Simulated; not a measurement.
# Be8, revPBE: a self-consistent calculation at fixed positions

Program: an electronic-structure code (development build), plane waves with its own PAW datasets. The cell is a known structure type with other elements put in, at an estimated volume, with no exact symmetry. It was generated, and needn't be a real material.

## Input

Lengths are in Å, energies in eV and positions fractional. Keys for the starting density, mixing and convergence are left out.

```yaml
crystal:
  lattice:
    - [2.23144156, -0.0788691, -3.54534175]
    - [-2.30381658, 4.02459933, 0.04067876]
    - [2.33735215, 0.05644537, 3.61241889]
  atoms:
    - { symbol: Be, position: [0.020981, 0.3404, 0.270342] }
    - { symbol: Be, position: [0.061714, 0.85268, 0.312539] }
    - { symbol: Be, position: [0.555231, 0.338141, 0.808984] }
    - { symbol: Be, position: [0.589129, 0.87278, 0.811387] }
    - { symbol: Be, position: [0.447677, 0.173627, 0.215262] }
    - { symbol: Be, position: [0.450439, 0.667062, 0.217999] }
    - { symbol: Be, position: [0.925367, 0.128435, 0.691118] }
    - { symbol: Be, position: [0.968456, 0.667663, 0.703658] }
kpoints:
  mp_grid: { grid: [5, 5, 5], shift: [0.5, 0.0, 0.0] }
magnetization:
  spin_polarized: false
scf:
  occupations: { method: gaussian, width: 0.2743 }
  lower_state_search: "off"
hamiltonian:
  pseudopotentials: { kind: paw }
  xc: revpbe
basis:
  ecutwfc: 420
```

## Result

- Free energy: -746.9564 eV per cell, -93.3696 eV per atom (its zero depends on the PAW datasets)
- Energy extrapolated to zero smearing: -746.9487 eV per cell
- Valence electrons: 16
- k-points at the start of the run: 63
- Spin: not polarised

Electrons near each atom are the smooth valence density's integral over a sphere (radii in Å: Be 1.31). The spheres may overlap, only waves up to 11 Å⁻¹ are summed, and the values aren't ionic charges.

| Atom | Electrons |
|---|---|
| Be 1 | 2.36 |
| Be 2 | 2.35 |
| Be 3 | 2.28 |
| Be 4 | 2.40 |
| Be 5 | 2.32 |
| Be 6 | 2.30 |
| Be 7 | 2.42 |
| Be 8 | 2.28 |

Long-wave Fourier components of the smooth valence density, as its integral over the cell times exp(-iG·r), in electrons:

| h k l | d, Å | Re | Im |
|---|---|---|---|
| 0 1 0 | 4.011 | 0.46 | -0.06 |
| 1 0 -1 | 3.576 | 0.38 | 0.01 |
| 0 0 1 | 3.525 | -0.01 | -0.11 |
| 0 1 -1 | 3.493 | -0.05 | -0.58 |
| 1 -1 0 | 3.472 | -0.13 | -0.04 |
| 1 0 0 | 3.395 | 0.10 | 0.36 |
| 1 -1 -1 | 2.720 | -0.03 | 0.04 |
| 1 1 -1 | 2.621 | 0.28 | 0.02 |
| 1 -1 1 | 2.284 | -0.07 | 0.08 |
| 0 1 1 | 2.218 | -0.07 | 0.02 |
| 1 -2 0 | 2.217 | 0.10 | 0.04 |
| 0 2 -1 | 2.194 | -0.06 | -0.09 |
| 1 1 0 | 2.158 | 0.07 | 0.13 |
| 1 0 -2 | 2.082 | 0.01 | 0.08 |

This state isn't known to be the ground state.
